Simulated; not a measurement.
# Ga2I6, r2SCAN: a self-consistent calculation at fixed positions

Program: an electronic-structure code (development build), plane waves with its own PAW datasets. The cell is a known structure type with other elements put in, at an estimated volume, with no exact symmetry. It was generated, and needn't be a real material.

## Input

Lengths are in Å, energies in eV and positions fractional. Keys for the starting density, mixing and convergence are left out.

```yaml
crystal:
  lattice:
    - [6.60059459, -0.03242984, 0.00295213]
    - [-0.03242984, 6.44717003, 0.01760876]
    - [0.00295213, 0.01760876, 6.60250753]
  atoms:
    - { symbol: Ga, position: [0.012885, 0.973783, 0.973538] }
    - { symbol: Ga, position: [0.489175, 0.516739, 0.48475] }
    - { symbol: I, position: [0.227612, 0.009388, 0.51072] }
    - { symbol: I, position: [0.499651, 0.739533, 0.001618] }
    - { symbol: I, position: [0.749602, 0.978634, 0.49294] }
    - { symbol: I, position: [0.511992, 0.253424, 0.987063] }
    - { symbol: I, position: [0.027624, 0.520541, 0.780028] }
    - { symbol: I, position: [0.995643, 0.503183, 0.242848] }
kpoints:
  mp_grid: { grid: [3, 3, 3], shift: [0.0, 0.0, 0.0] }
magnetization:
  spin_polarized: false
scf:
  occupations: { method: cold, width: 0.014 }
  lower_state_search: "off"
hamiltonian:
  pseudopotentials: { kind: paw }
  xc: r2scan
basis:
  ecutwfc: 500
```

## Result

- Free energy: -52747.9023 eV per cell, -6593.4878 eV per atom (its zero depends on the PAW datasets)
- Energy extrapolated to zero smearing: -52747.9018 eV per cell
- Valence electrons: 128
- k-points at the start of the run: 14
- Spin: not polarised

Electrons near each atom are the smooth valence density's integral over a sphere (radii in Å: Ga 1.40, I 1.40). The spheres may overlap, only waves up to 11 Å⁻¹ are summed, and the values aren't ionic charges.

| Atom | Electrons |
|---|---|
| Ga 1 | 11.43 |
| Ga 2 | 11.40 |
| I 3 | 14.99 |
| I 4 | 15.00 |
| I 5 | 14.98 |
| I 6 | 14.99 |
| I 7 | 15.00 |
| I 8 | 14.99 |

Long-wave Fourier components of the smooth valence density, as its integral over the cell times exp(-iG·r), in electrons:

| h k l | d, Å | Re | Im |
|---|---|---|---|
| 0 0 1 | 6.602 | 3.40 | 1.96 |
| 1 0 0 | 6.600 | 1.87 | -2.66 |
| 0 1 0 | 6.447 | -1.37 | 6.41 |
| 1 0 1 | 4.670 | -0.03 | 1.83 |
| 1 0 -1 | 4.666 | -8.25 | -1.27 |
| 1 -1 0 | 4.635 | -1.07 | -0.67 |
| 0 1 1 | 4.625 | -9.89 | 3.36 |
| 0 1 -1 | 4.600 | -9.35 | -3.43 |
| 1 1 0 | 4.589 | -3.09 | 4.25 |
| 1 -1 -1 | 3.799 | -8.76 | -5.09 |
| 1 -1 1 | 3.788 | -4.93 | -3.27 |
| 1 1 1 | 3.776 | -3.68 | 3.51 |
| 1 1 -1 | 3.760 | 3.36 | 0.20 |
| 0 0 2 | 3.301 | 39.9 | 8.94 |

This state isn't known to be the ground state.
